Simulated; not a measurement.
# ZrTe4AgAuCs2, a composed functional: a self-consistent calculation at fixed positions

Program: an electronic-structure code (development build), plane waves with its own PAW datasets. The cell is a crystal's, with a point defect. It was generated, and needn't be a real material.

## Input

Lengths are in Å, energies in eV and positions fractional. Keys for the starting density, mixing and convergence are left out.

```yaml
crystal:
  lattice:
    - [6.205689, 0.087109, -0.077599]
    - [3.00136, -7.381348, -0.028183]
    - [0.077719, 0.009127, -6.465711]
  atoms:
    - { symbol: Zr, position: [0.95586, 0.023016, 0.991778] }
    - { symbol: Te, position: [0.122924, 0.220635, 0.259096] }
    - { symbol: Te, position: [0.85696, 0.782287, 0.228389] }
    - { symbol: Te, position: [0.365865, 0.768665, 0.7351] }
    - { symbol: Te, position: [0.659949, 0.201832, 0.737637] }
    - { symbol: Ag, position: [0.981804, 0.036003, 0.500804] }
    - { symbol: Au, position: [0.469469, 0.025821, 0.01809] }
    - { symbol: Cs, position: [0.502935, 0.490255, 0.281408] }
    - { symbol: Cs, position: [0.000992, 0.4772, 0.731886] }
kpoints:
  mp_grid: { grid: [2, 2, 2], shift: [0, 0, 0] }
magnetization:
  spin_polarized: false
scf:
  occupations: { method: cold, width: 0.1201 }
hamiltonian:
  pseudopotentials: { kind: paw }
  xc:
    exchange: pbe
    correlation: pbe
    exx: { coeff: 0.225, omega: 0.257 }
basis:
  ecutwfc: 420
```

## Result

The hybrid ran on the mesh above. Its free energy and density were then corrected to a 3×3×3 mesh, by adding the change that a PBE run showed between the two meshes.

- Free energy: -64223.3730 eV per cell, -7135.9303 eV per atom (its zero depends on the PAW datasets)
- Valence electrons: 132
- k-points at the start of the run: 8
- Spin: not polarised

Electrons near each atom are the smooth valence density's integral over a sphere (radii in Å: Zr 1.40, Te 1.40, Ag 1.40, Au 1.40, Cs 1.40). The spheres may overlap, only waves up to 11 Å⁻¹ are summed, and the values aren't ionic charges.

| Atom | Electrons |
|---|---|
| Zr 1 | 10.09 |
| Te 2 | 14.34 |
| Te 3 | 14.20 |
| Te 4 | 14.11 |
| Te 5 | 14.43 |
| Ag 6 | 18.31 |
| Au 7 | 17.89 |
| Cs 8 | 6.70 |
| Cs 9 | 6.71 |

Long-wave Fourier components of the smooth valence density, as its integral over the cell times exp(-iG·r), in electrons:

| h k l | d, Å | Re | Im |
|---|---|---|---|
| 0 1 0 | 7.423 | 41.9 | -9.13 |
| 0 0 1 | 6.464 | 6.19 | -1.15 |
| 1 0 0 | 5.780 | 11.5 | 3.91 |
| 1 1 0 | 5.668 | 11.2 | -2.40 |
| 0 1 -1 | 4.880 | 10.2 | 3.04 |
| 0 1 1 | 4.869 | 9.40 | 1.29 |
| 1 0 1 | 4.361 | -20.3 | -19.1 |
| 1 1 1 | 4.308 | -24.6 | 26.9 |
| 1 0 -1 | 4.259 | -19.1 | 17.9 |
| 1 1 -1 | 4.217 | -23.9 | -18.0 |
| 1 -1 0 | 3.921 | 6.58 | 8.53 |
| 1 2 0 | 3.817 | 6.43 | -1.16 |
| 0 2 0 | 3.711 | 0.64 | -14.4 |
| 1 -1 1 | 3.379 | -20.3 | -49.2 |

This state isn't known to be the ground state.
